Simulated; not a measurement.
# Cu2Sc2O4, PBE with spin-orbit coupling: a self-consistent calculation at fixed positions

Program: an electronic-structure code (development build), plane waves with its own PAW datasets. The cell matches entry 4000162 of the Crystallography Open Database, at 0.966 times its volume per atom.

## Input

Lengths are in Å, energies in eV and positions fractional. Keys for the starting density, mixing and convergence are left out.

```yaml
crystal:
  lattice:
    - [3.18102544, 0.0, 0.0]
    - [-1.59051272, 2.75484592, 0.0]
    - [0.0, 0.0, 11.27325684]
  atoms:
    - { symbol: Cu, position: [0.3333, 0.6667, 0.25], spin: 1, spin_axis: [0.0, 0.0, 1.0] }
    - { symbol: Cu, position: [0.6666, 0.3333, 0.75], spin: 1, spin_axis: [0.0, 0.0, 1.0] }
    - { symbol: Sc, position: [0.0, 0.0, 0.0] }
    - { symbol: Sc, position: [0.0, 0.0, 0.5] }
    - { symbol: O, position: [0.3333, 0.6667, 0.08953] }
    - { symbol: O, position: [0.6666, 0.3333, 0.58953] }
    - { symbol: O, position: [0.3333, 0.6667, 0.41047] }
    - { symbol: O, position: [0.6667, 0.3334, 0.91047] }
kpoints:
  mp_grid: { grid: [6, 6, 2], shift: [0.0, 0.0, 0.0] }
magnetization:
  noncollinear: true
  spin_orbit: true
scf:
  occupations: { method: gaussian, width: 0.1452 }
hamiltonian:
  pseudopotentials: { kind: paw_fr }
  xc: pbe
basis:
  ecutwfc: 420
```

## Result

- Free energy: -19801.4876 eV per cell, -2475.1860 eV per atom (its zero depends on the PAW datasets)
- Energy extrapolated to zero smearing: -19801.4876 eV per cell
- Valence electrons: 84
- k-points at the start of the run: 72
- Spin: spinor wavefunctions, with every site's spin moment under 0.01 μB

Electrons near each atom are the smooth valence density's integral over a sphere (radii in Å: Cu 1.40, Sc 1.40, O 0.95). The spheres may overlap, only waves up to 11 Å⁻¹ are summed, and the values aren't ionic charges.

| Atom | Electrons |
|---|---|
| Cu 1 | 19.15 |
| Cu 2 | 19.15 |
| Sc 3 | 10.10 |
| Sc 4 | 10.10 |
| O 5 | 5.81 |
| O 6 | 5.81 |
| O 7 | 5.81 |
| O 8 | 5.81 |

Long-wave Fourier components of the smooth valence density, as its integral over the cell times exp(-iG·r), in electrons:

| h k l | d, Å | Re | Im |
|---|---|---|---|
| 0 0 2 | 5.637 | -7.13 | 0.00 |
| 0 0 4 | 2.818 | 29.6 | 0.00 |
| 1 0 0 | 2.755 | -10.8 | -0.01 |
| 1 -1 0 | 2.755 | -10.8 | -0.01 |
| 0 1 0 | 2.755 | -10.8 | 0.00 |
| 1 0 1 | 2.676 | -31.4 | -0.01 |
| 1 0 -1 | 2.676 | 31.4 | 0.01 |
| 1 -1 1 | 2.676 | 31.4 | 0.01 |
| 1 -1 -1 | 2.676 | -31.4 | -0.01 |
| 0 1 1 | 2.676 | 31.4 | 0.00 |
| 0 1 -1 | 2.676 | -31.4 | 0.00 |
| 1 0 2 | 2.475 | 20.3 | 0.01 |
| 1 0 -2 | 2.475 | 20.3 | 0.00 |
| 1 -1 2 | 2.475 | 20.3 | 0.00 |

This state isn't known to be the ground state.
